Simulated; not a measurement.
# Ga2NiS4, a composed functional: a self-consistent calculation at fixed positions

Program: an electronic-structure code (development build), plane waves with its own PAW datasets. The cell is a known structure type with other elements put in, at an estimated volume. It was generated, and needn't be a real material.

## Input

Lengths are in Å, energies in eV and positions fractional. Keys for the starting density, mixing and convergence are left out.

```yaml
crystal:
  lattice:
    - [0.0, 5.44383444, 0.0]
    - [5.44383444, 0.0, 0.0]
    - [2.72191722, 2.72191722, -4.91761016]
  atoms:
    - { symbol: Ga, position: [0.5, 0.5, 0.0] }
    - { symbol: Ga, position: [0.75, 0.25, 0.5] }
    - { symbol: Ni, position: [0.0, 0.0, 0.0] }
    - { symbol: S, position: [0.4, 0.41, 0.72] }
    - { symbol: S, position: [0.59, 0.12, 0.28] }
    - { symbol: S, position: [0.88, 0.87, 0.72] }
    - { symbol: S, position: [0.13, 0.6, 0.28] }
kpoints:
  mp_grid: { grid: [4, 4, 4], shift: [0.0, 0.0, 0.0] }
magnetization:
  spin_polarized: false
scf:
  occupations: { method: fermi_dirac }
  lower_state_search: "off"
hamiltonian:
  pseudopotentials: { kind: paw }
  xc: { exchange: rpbe, correlation: lyp }
basis:
  ecutwfc: 420
```

## Result

- Free energy: -17052.2085 eV per cell, -2436.0298 eV per atom (its zero depends on the PAW datasets)
- Energy extrapolated to zero smearing: -17052.0597 eV per cell
- Valence electrons: 68
- k-points at the start of the run: 14
- Spin: not polarised

Electrons near each atom are the smooth valence density's integral over a sphere (radii in Å: Ga 1.40, Ni 1.38, S 1.32). The spheres may overlap, only waves up to 11 Å⁻¹ are summed, and the values aren't ionic charges.

| Atom | Electrons |
|---|---|
| Ga 1 | 12.38 |
| Ga 2 | 12.51 |
| Ni 3 | 17.21 |
| S 4 | 5.40 |
| S 5 | 5.40 |
| S 6 | 5.40 |
| S 7 | 5.40 |

Long-wave Fourier components of the smooth valence density, as the integral over the cell of the density times exp(-iG·r), in electrons:

| h k l | d, Å | Re | Im |
|---|---|---|---|
| 0 0 1 | 4.918 | 12.6 | 0.00 |
| 0 1 0 | 4.763 | 3.91 | -10.4 |
| 0 1 1 | 4.763 | 3.91 | 10.4 |
| 1 0 0 | 4.763 | 3.91 | 10.4 |
| 1 0 1 | 4.763 | 3.91 | -10.4 |
| 1 1 1 | 3.849 | 15.0 | 0.00 |
| 1 -1 0 | 3.849 | 15.0 | 0.00 |
| 1 1 0 | 3.031 | 31.8 | 10.6 |
| 1 1 2 | 3.031 | 31.8 | -10.6 |
| 1 -1 1 | 3.031 | 31.8 | 10.6 |
| 1 -1 -1 | 3.031 | 31.8 | -10.6 |
| 0 1 2 | 2.808 | 5.21 | -8.75 |
| 0 1 -1 | 2.808 | 5.21 | 8.75 |
| 1 0 2 | 2.808 | 5.21 | 8.75 |

This state isn't known to be the ground state. Spin polarisation was switched off, and a magnetic state may lie much lower.
